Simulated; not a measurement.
# Ru2O6Ca2, r2SCAN: a self-consistent calculation at fixed positions

Program: an electronic-structure code (development build), plane waves with its own PAW datasets. The cell is a known structure type with other elements put in, at an estimated volume. It was generated, and needn't be a real material.

## Input

Lengths are in Å, energies in eV and positions fractional. Keys for the starting density, mixing and convergence are left out.

```yaml
crystal:
  lattice:
    - [4.00079624, 0.0, 0.0]
    - [0.0, 4.00079624, 0.0]
    - [0.0, 0.0, 8.00159247]
  atoms:
    - { symbol: Ru, position: [0.0, 0.0, 0.0], spin: -1.0 }
    - { symbol: Ru, position: [0.0, 0.0, 0.5], spin: -1.0 }
    - { symbol: O, position: [0.5, 0.0, 0.0] }
    - { symbol: O, position: [0.5, 0.0, 0.5] }
    - { symbol: O, position: [0.0, 0.5, 0.0] }
    - { symbol: O, position: [0.0, 0.5, 0.5] }
    - { symbol: O, position: [0.0, 0.0, 0.25] }
    - { symbol: O, position: [0.0, 0.0, 0.75] }
    - { symbol: Ca, position: [0.5, 0.5, 0.25] }
    - { symbol: Ca, position: [0.5, 0.5, 0.75] }
kpoints:
  mp_grid: { grid: [5, 5, 3], shift: [0.5, 0.5, 0.5] }
magnetization:
  spin_polarized: true
scf:
  occupations: { method: fermi_dirac }
hamiltonian:
  pseudopotentials: { kind: paw }
  xc: r2scan
basis:
  ecutwfc: 500
```

## Result

- Free energy: -18839.4475 eV per cell, -1883.9447 eV per atom (its zero depends on the PAW datasets)
- Valence electrons: 88
- Spin: collinear
- Total spin moment of the cell: about -4.0 μB

Electrons near each atom are the smooth valence density's integral over a sphere (radii in Å: Ru 1.40, O 0.95, Ca 1.40). The spheres may overlap, only waves up to 11 Å⁻¹ are summed, and the values aren't ionic charges. The spin moments are the program's own, from other spheres that don't overlap.

| Atom | Electrons | Spin moment, μB |
|---|---|---|
| Ru 1 | 15.54 | -1.14 |
| Ru 2 | 15.54 | -1.14 |
| O 3 | 5.71 | -0.17 |
| O 4 | 5.71 | -0.17 |
| O 5 | 5.71 | -0.17 |
| O 6 | 5.71 | -0.17 |
| O 7 | 5.71 | -0.16 |
| O 8 | 5.71 | -0.16 |
| Ca 9 | 8.24 | 0.00 |
| Ca 10 | 8.24 | 0.00 |

Long-wave Fourier components of the smooth valence density, as the integral over the cell of the density times exp(-iG·r), in electrons:

| h k l | d, Å | Re | Im |
|---|---|---|---|
| 0 1 0 | 4.001 | 19.9 | 0.00 |
| 1 0 0 | 4.001 | 19.9 | 0.00 |
| 0 0 2 | 4.001 | 19.9 | 0.00 |
| 1 1 0 | 2.829 | 19.7 | 0.00 |
| 1 -1 0 | 2.829 | 19.7 | 0.00 |
| 0 1 2 | 2.829 | 19.7 | 0.00 |
| 0 1 -2 | 2.829 | 19.7 | 0.00 |
| 1 0 2 | 2.829 | 19.7 | 0.00 |
| 1 0 -2 | 2.829 | 19.7 | 0.00 |
| 1 1 2 | 2.310 | -16.0 | 0.00 |
| 1 1 -2 | 2.310 | -16.0 | 0.00 |
| 1 -1 2 | 2.310 | -16.0 | 0.00 |
| 1 -1 -2 | 2.310 | -16.0 | 0.00 |
| 0 2 0 | 2.000 | 36.7 | 0.00 |

This state isn't known to be the ground state.
